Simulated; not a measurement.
# Sr2F2Bi2S4, r2SCAN with spin-orbit coupling: a self-consistent calculation at fixed positions

Program: an electronic-structure code (development build), plane waves with its own PAW datasets. The cell matches entry 4336114 of the Crystallography Open Database, at 0.988 times its volume per atom.

## Input

Lengths are in Å, energies in eV and positions fractional. Keys for the starting density, mixing and convergence are left out.

```yaml
crystal:
  lattice:
    - [4.063167, 0.0, 0.0]
    - [0.0, 4.063167, 0.0]
    - [0.0, 0.0, 13.760378]
  atoms:
    - { symbol: Sr, position: [0.25, 0.25, 0.1025] }
    - { symbol: Sr, position: [0.75, 0.75, 0.8975] }
    - { symbol: F, position: [0.75, 0.25, 0.0] }
    - { symbol: F, position: [0.25, 0.75, 0.0] }
    - { symbol: Bi, position: [0.25, 0.25, 0.6286] }
    - { symbol: Bi, position: [0.75, 0.75, 0.3714] }
    - { symbol: S, position: [0.25, 0.25, 0.379] }
    - { symbol: S, position: [0.75, 0.75, 0.621] }
    - { symbol: S, position: [0.25, 0.25, 0.811] }
    - { symbol: S, position: [0.75, 0.75, 0.189] }
kpoints:
  mp_grid: { grid: [5, 5, 2], shift: [0.5, 0.5, 0.5] }
magnetization:
  noncollinear: true
  spin_orbit: true
scf:
  occupations: { method: fermi_dirac, width: 0.0325 }
hamiltonian:
  pseudopotentials: { kind: paw_fr }
  xc: r2scan
basis:
  ecutwfc: 500
```

## Result

- Free energy: -37111.3234 eV per cell, -3711.1323 eV per atom (its zero depends on the PAW datasets)
- Energy extrapolated to zero smearing: -37111.3234 eV per cell
- Valence electrons: 88
- k-points at the start of the run: 6
- Spin: spinor wavefunctions, with every site's spin moment under 0.01 μB

Electrons near each atom are the smooth valence density's integral over a sphere (radii in Å: Sr 1.40, F 0.96, Bi 1.40, S 1.32). The spheres may overlap, only waves up to 11 Å⁻¹ are summed, and the values aren't ionic charges.

| Atom | Electrons |
|---|---|
| Sr 1 | 8.03 |
| Sr 2 | 8.03 |
| F 3 | 6.76 |
| F 4 | 6.76 |
| Bi 5 | 12.68 |
| Bi 6 | 12.68 |
| S 7 | 5.25 |
| S 8 | 5.25 |
| S 9 | 5.36 |
| S 10 | 5.36 |

Long-wave Fourier components of the smooth valence density, as its integral over the cell times exp(-iG·r), in electrons:

| h k l | d, Å | Re | Im |
|---|---|---|---|
| 0 0 1 | 13.760 | 5.15 | 0.00 |
| 0 0 2 | 6.880 | 9.90 | 0.00 |
| 0 0 3 | 4.587 | 21.9 | 0.00 |
| 0 1 1 | 3.897 | 8.86 | 0.00 |
| 0 1 -1 | 3.897 | -8.86 | 0.00 |
| 1 0 1 | 3.897 | 8.86 | 0.00 |
| 1 0 -1 | 3.897 | -8.86 | 0.00 |
| 0 1 2 | 3.499 | -17.3 | 0.00 |
| 0 1 -2 | 3.499 | 17.3 | 0.00 |
| 1 0 2 | 3.499 | -17.3 | 0.00 |
| 1 0 -2 | 3.499 | 17.3 | 0.00 |
| 0 0 4 | 3.440 | -21.0 | 0.00 |
| 0 1 3 | 3.041 | -4.73 | 0.00 |
| 0 1 -3 | 3.041 | 4.73 | 0.00 |

This state isn't known to be the ground state.
